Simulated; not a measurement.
# MnN, PBE +U: a self-consistent calculation at fixed positions

Program: an electronic-structure code (development build), plane waves with its own PAW datasets. The cell is a known structure type with other elements put in, at an estimated volume. It was generated, and needn't be a real material.

## Input

Lengths are in Å, energies in eV and positions fractional. Keys for the starting density, mixing and convergence are left out.

```yaml
crystal:
  lattice:
    - [0.0, 2.08372741, 2.08372741]
    - [2.08372741, 0.0, 2.08372741]
    - [2.08372741, 2.08372741, 0.0]
  atoms:
    - { symbol: Mn, position: [0.0, 0.0, 0.0], spin: 4.0 }
    - { symbol: "N", position: [0.5, 0.5, 0.5] }
kpoints:
  mp_grid: { grid: [7, 7, 7], shift: [0.0, 0.0, 0.0] }
magnetization:
  spin_polarized: true
scf:
  occupations: { method: fermi_dirac }
hamiltonian:
  pseudopotentials: { kind: paw }
  xc: pbe
  hubbard:
    projectors: all-electron-ortho-atomic
    sites: [{ species: Mn, l: d, u_eff: 2.93 }]
basis:
  ecutwfc: 420
```

## Result

- Free energy: -4281.5224 eV per cell, -2140.7612 eV per atom (its zero depends on the PAW datasets)
- Energy extrapolated to zero smearing: -4281.5096 eV per cell
- Valence electrons: 20
- k-points at the start of the run: 20
- Spin: collinear
- Total spin moment of the cell: about 3.9 μB

Electrons near each atom are the smooth valence density's integral over a sphere (radii in Å: Mn 1.40, N 1.02). The spheres may overlap, only waves up to 11 Å⁻¹ are summed, and the values aren't ionic charges. The spin moments are the program's own, from other spheres that don't overlap.

| Atom | Electrons | Spin moment, μB |
|---|---|---|
| Mn 1 | 14.98 | 3.52 |
| N 2 | 5.01 | -0.05 |

Eigenvalues of the Hubbard occupation matrices (spin up; spin down):

- Mn 1 3d: 0.81 0.81 0.99 0.99 0.99; 0.09 0.09 0.09 0.21 0.21

Long-wave Fourier components of the smooth valence density, as its integral over the cell times exp(-iG·r), in electrons:

| h k l | d, Å | Re | Im |
|---|---|---|---|
| 0 0 1 | 2.406 | 6.10 | 0.00 |
| 0 1 0 | 2.406 | 6.10 | 0.00 |
| 1 0 0 | 2.406 | 6.10 | 0.00 |
| 1 1 1 | 2.406 | 6.10 | 0.00 |
| 0 1 1 | 2.084 | 10.1 | 0.00 |
| 1 0 1 | 2.084 | 10.1 | 0.00 |
| 1 1 0 | 2.084 | 10.1 | 0.00 |
| 0 1 -1 | 1.473 | 6.06 | 0.00 |
| 1 0 -1 | 1.473 | 6.06 | 0.00 |
| 1 1 2 | 1.473 | 6.06 | 0.00 |
| 1 2 1 | 1.473 | 6.06 | 0.00 |
| 1 -1 0 | 1.473 | 6.06 | 0.00 |
| 2 1 1 | 1.473 | 6.06 | 0.00 |
| 0 1 2 | 1.256 | 3.25 | 0.00 |

This state isn't known to be the ground state.
